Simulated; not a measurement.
# K2ScF6Na, r2SCAN: a self-consistent calculation at fixed positions

Program: an electronic-structure code (development build), plane waves with its own PAW datasets. The cell is strained, with displaced atoms. It was generated, and needn't be a real material.

## Input

Lengths are in Å, energies in eV and positions fractional. Keys for the starting density, mixing and convergence are left out.

```yaml
crystal:
  lattice:
    - [-0.085511, 4.234604, 4.232117]
    - [4.078387, -0.046179, 4.192785]
    - [4.142045, 4.25893, -0.109837]
  atoms:
    - { symbol: K, position: [0.26634, 0.248471, 0.214009] }
    - { symbol: K, position: [0.708498, 0.794677, 0.761325] }
    - { symbol: Sc, position: [0.977192, 0.050178, 0.018528] }
    - { symbol: F, position: [0.788743, 0.252602, 0.250317] }
    - { symbol: F, position: [0.204667, 0.785104, 0.250063] }
    - { symbol: F, position: [0.246824, 0.788722, 0.740356] }
    - { symbol: F, position: [0.725566, 0.259462, 0.796038] }
    - { symbol: F, position: [0.212413, 0.218998, 0.785337] }
    - { symbol: F, position: [0.738657, 0.719363, 0.256361] }
    - { symbol: Na, position: [0.478352, 0.510198, 0.544295] }
kpoints:
  mp_grid: { grid: [4, 4, 4], shift: [0.5, 0.5, 0.5] }
magnetization:
  spin_polarized: false
scf:
  occupations: { method: fermi_dirac }
  lower_state_search: "off"
hamiltonian:
  pseudopotentials: { kind: paw }
  xc: r2scan
basis:
  ecutwfc: 500
```

## Result

- Free energy: -11589.2613 eV per cell, -1158.9261 eV per atom (its zero depends on the PAW datasets)
- Energy extrapolated to zero smearing: -11589.2613 eV per cell
- Valence electrons: 80
- k-points at the start of the run: 32
- Spin: not polarised

Electrons near each atom are the smooth valence density's integral over a sphere (radii in Å: K 1.40, Sc 1.40, F 0.96, Na 1.40). The spheres may overlap, only waves up to 11 Å⁻¹ are summed, and the values aren't ionic charges.

| Atom | Electrons |
|---|---|
| K 1 | 7.82 |
| K 2 | 7.80 |
| Sc 3 | 10.84 |
| F 4 | 6.81 |
| F 5 | 6.75 |
| F 6 | 6.75 |
| F 7 | 6.76 |
| F 8 | 6.83 |
| F 9 | 6.72 |
| Na 10 | 8.78 |

Long-wave Fourier components of the smooth valence density, as its integral over the cell times exp(-iG·r), in electrons:

| h k l | d, Å | Re | Im |
|---|---|---|---|
| 0 0 1 | 4.959 | 5.53 | 0.83 |
| 1 0 0 | 4.923 | 1.71 | 0.12 |
| 0 1 0 | 4.859 | 4.68 | -2.45 |
| 1 1 1 | 4.790 | -0.22 | -0.57 |
| 1 0 1 | 4.269 | 15.4 | -4.55 |
| 1 1 0 | 4.265 | 15.5 | -6.48 |
| 0 1 1 | 4.151 | 14.0 | -6.52 |
| 0 1 -1 | 3.043 | 12.2 | -7.40 |
| 1 0 -1 | 3.029 | 10.7 | 6.79 |
| 2 1 1 | 2.993 | 12.1 | -9.56 |
| 1 -1 0 | 2.985 | 11.4 | 1.63 |
| 1 1 2 | 2.968 | 10.9 | 0.56 |
| 1 2 1 | 2.923 | 11.2 | -9.34 |
| 1 1 -1 | 2.602 | -2.06 | -2.72 |

This state isn't known to be the ground state.
